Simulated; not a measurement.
# ScSe, HSE06: a self-consistent calculation at fixed positions

Program: an electronic-structure code (development build), plane waves with its own PAW datasets. The cell is a crystal's, with a point defect. It was generated, and needn't be a real material.

## Input

Lengths are in Å, energies in eV and positions fractional. Keys for the starting density, mixing and convergence are left out.

```yaml
crystal:
  lattice:
    - [-0.013363, 2.661079, 2.62237]
    - [2.629067, -0.010434, 2.619441]
    - [2.614152, 2.643235, 0.004481]
  atoms:
    - { symbol: Sc, position: [0.492384, 0.506053, 0.472523] }
    - { symbol: Se, position: [0.025384, 0.985527, 0.053979] }
kpoints:
  mp_grid: { grid: [4, 4, 4], shift: [0, 0, 0] }
magnetization:
  spin_polarized: false
scf:
  occupations: { method: fermi_dirac }
hamiltonian:
  pseudopotentials: { kind: paw }
  xc: hse06
basis:
  ecutwfc: 420
```

## Result

The hybrid ran on the mesh above. Its free energy and density were then corrected to a 6×6×6 mesh, by adding the change that a PBE run showed between the two meshes.

- Free energy: -7609.2619 eV per cell, -3804.6309 eV per atom (its zero depends on the PAW datasets)
- Valence electrons: 27
- k-points at the start of the run: 36
- Spin: not polarised

Electrons near each atom are the smooth valence density's integral over a sphere (radii in Å: Sc 1.40, Se 1.40). The spheres may overlap, only waves up to 11 Å⁻¹ are summed, and the values aren't ionic charges.

| Atom | Electrons |
|---|---|
| Sc 1 | 9.83 |
| Se 2 | 15.53 |

Long-wave Fourier components of the smooth valence density, as the integral over the cell of the density times exp(-iG·r), in electrons:

| h k l | d, Å | Re | Im |
|---|---|---|---|
| 1 0 0 | 3.055 | 4.53 | -2.08 |
| 0 1 0 | 3.051 | 4.62 | 1.26 |
| 1 1 1 | 3.035 | 3.83 | -5.59 |
| 0 0 1 | 3.028 | 4.09 | -4.81 |
| 1 0 1 | 2.657 | 14.3 | -3.53 |
| 0 1 1 | 2.628 | 15.2 | -1.68 |
| 1 1 0 | 2.619 | 15.4 | -0.62 |
| 1 -1 0 | 1.879 | 10.7 | -1.50 |
| 2 1 1 | 1.868 | 9.68 | -3.08 |
| 0 1 -1 | 1.863 | 10.1 | 2.26 |
| 1 1 2 | 1.859 | 8.70 | -3.65 |
| 1 2 1 | 1.856 | 10.4 | -1.73 |
| 1 0 -1 | 1.855 | 10.7 | 0.84 |
| 2 0 1 | 1.605 | 2.06 | -4.39 |

This state isn't known to be the ground state.
